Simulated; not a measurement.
# OsK2Au6H4, revPBE: a self-consistent calculation at fixed positions

Program: an electronic-structure code (development build), plane waves with its own PAW datasets. The cell is a known structure type with other elements put in, at an estimated volume. It was generated, and needn't be a real material.

## Input

Lengths are in Å, energies in eV and positions fractional. Keys for the starting density, mixing and convergence are left out.

```yaml
crystal:
  lattice:
    - [0.0, 6.30963559, 0.0]
    - [6.30963559, 0.0, 0.0]
    - [3.15481729, 3.15481729, -5.31884136]
  atoms:
    - { symbol: Os, position: [0.5, 0.5, 0.0] }
    - { symbol: K, position: [0.25, 0.75, 0.5] }
    - { symbol: K, position: [0.75, 0.25, 0.5] }
    - { symbol: Au, position: [0.3147, 0.3147, 0.3706] }
    - { symbol: Au, position: [0.6853, 0.6853, 0.6294] }
    - { symbol: Au, position: [0.752, 0.752, 0.0] }
    - { symbol: Au, position: [0.752, 0.248, 0.0] }
    - { symbol: Au, position: [0.248, 0.248, 0.0] }
    - { symbol: Au, position: [0.248, 0.752, 0.0] }
    - { symbol: H, position: [0.874797, 0.874797, 0.0] }
    - { symbol: H, position: [0.874797, 0.125203, 0.0] }
    - { symbol: H, position: [0.125203, 0.125203, 0.0] }
    - { symbol: H, position: [0.125203, 0.874797, 0.0] }
kpoints:
  mp_grid: { grid: [4, 4, 4], shift: [0.0, 0.0, 0.5] }
magnetization:
  spin_polarized: false
scf:
  occupations: { method: fermi_dirac }
  lower_state_search: "off"
hamiltonian:
  pseudopotentials: { kind: paw }
  xc: revpbe
basis:
  ecutwfc: 420
```

## Result

- Free energy: -93453.8800 eV per cell, -7188.7600 eV per atom (its zero depends on the PAW datasets)
- Energy extrapolated to zero smearing: -93453.7918 eV per cell
- Valence electrons: 152
- k-points at the start of the run: 11
- Spin: not polarised

Electrons near each atom are the smooth valence density's integral over a sphere (radii in Å: Os 1.40, K 1.40, Au 1.40, H 0.66). The spheres may overlap, only waves up to 11 Å⁻¹ are summed, and the values aren't ionic charges.

| Atom | Electrons |
|---|---|
| Os 1 | 18.06 |
| K 2 | 7.91 |
| K 3 | 7.91 |
| Au 4 | 18.73 |
| Au 5 | 18.73 |
| Au 6 | 18.73 |
| Au 7 | 18.73 |
| Au 8 | 18.73 |
| Au 9 | 18.73 |
| H 10 | 1.73 |
| H 11 | 1.73 |
| H 12 | 1.73 |
| H 13 | 1.73 |

Long-wave Fourier components of the smooth valence density, as its integral over the cell times exp(-iG·r), in electrons:

| h k l | d, Å | Re | Im |
|---|---|---|---|
| 0 1 0 | 5.427 | -22.8 | 0.00 |
| 1 0 0 | 5.427 | -22.8 | 0.00 |
| 1 0 1 | 5.427 | -22.8 | 0.00 |
| 0 1 1 | 5.427 | -22.8 | 0.00 |
| 0 0 1 | 5.319 | 44.6 | 0.00 |
| 1 1 1 | 4.462 | 30.6 | 0.00 |
| 1 -1 0 | 4.462 | 30.6 | 0.00 |
| 1 1 0 | 3.418 | 5.12 | 0.00 |
| 1 1 2 | 3.418 | 5.12 | 0.00 |
| 1 -1 1 | 3.418 | 5.12 | 0.00 |
| 1 -1 -1 | 3.418 | 5.12 | 0.00 |
| 0 2 1 | 3.155 | -4.53 | 0.00 |
| 2 0 1 | 3.155 | -4.53 | 0.00 |
| 0 1 2 | 3.091 | 15.8 | 0.00 |

This state isn't known to be the ground state.
